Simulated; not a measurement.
# Si2Co3Ho, PBE: a self-consistent calculation at fixed positions

Program: an electronic-structure code (development build), plane waves with its own PAW datasets. The cell is a known structure type with other elements put in, then strained and with its atoms displaced. It was generated, and needn't be a real material.

## Input

Lengths are in Å, energies in eV and positions fractional. Keys for the starting density, mixing and convergence are left out.

```yaml
crystal:
  lattice:
    - [2.636737, 4.661348, 0.039483]
    - [-2.694258, 4.694558, 0.033168]
    - [0.003961, 0.026311, 3.311848]
  atoms:
    - { symbol: Si, position: [0.310958, 0.332744, 0.988792] }
    - { symbol: Si, position: [0.680384, 0.676258, 0.965154] }
    - { symbol: Co, position: [0.464599, 0.496465, 0.505308] }
    - { symbol: Co, position: [0.524749, 0.986837, 0.536916] }
    - { symbol: Co, position: [0.970183, 0.497672, 0.530705] }
    - { symbol: Ho, position: [0.986712, 0.013153, 0.013301] }
kpoints:
  mp_grid: { grid: [4, 4, 5], shift: [0.5, 0.0, 0.5] }
magnetization:
  spin_polarized: false
scf:
  occupations: { method: fermi_dirac }
  lower_state_search: "off"
hamiltonian:
  pseudopotentials: { kind: paw }
  xc: pbe
basis:
  ecutwfc: 420
```

## Result

- Free energy: -27969.3900 eV per cell, -4661.5650 eV per atom (its zero depends on the PAW datasets)
- Energy extrapolated to zero smearing: -27968.9993 eV per cell
- Valence electrons: 80
- k-points at the start of the run: 40
- Spin: not polarised

Electrons near each atom are the smooth valence density's integral over a sphere (radii in Å: Si 1.40, Co 1.39, Ho 1.40). The spheres may overlap, only waves up to 11 Å⁻¹ are summed, and the values aren't ionic charges.

| Atom | Electrons |
|---|---|
| Si 1 | 4.12 |
| Si 2 | 4.54 |
| Co 3 | 17.05 |
| Co 4 | 17.32 |
| Co 5 | 17.47 |
| Ho 6 | 19.00 |

Long-wave Fourier components of the smooth valence density, as its integral over the cell times exp(-iG·r), in electrons:

| h k l | d, Å | Re | Im |
|---|---|---|---|
| 1 1 0 | 4.677 | -0.92 | 1.75 |
| 0 1 0 | 4.656 | -0.21 | -0.66 |
| 1 0 0 | 4.607 | 0.49 | 3.19 |
| 0 0 1 | 3.312 | -22.0 | 5.38 |
| 1 1 1 | 2.723 | 23.5 | -7.30 |
| 1 2 0 | 2.706 | 2.18 | -1.89 |
| 0 1 1 | 2.706 | 23.4 | -2.70 |
| 1 0 1 | 2.702 | 22.6 | -2.37 |
| 0 1 -1 | 2.692 | 24.2 | -0.44 |
| 1 1 -1 | 2.683 | 22.7 | 4.50 |
| 2 1 0 | 2.677 | 3.78 | -11.5 |
| 1 0 -1 | 2.676 | 24.1 | 1.65 |
| 1 -1 0 | 2.665 | 2.04 | 5.22 |
| 2 2 0 | 2.339 | 41.1 | 7.90 |

This state isn't known to be the ground state.
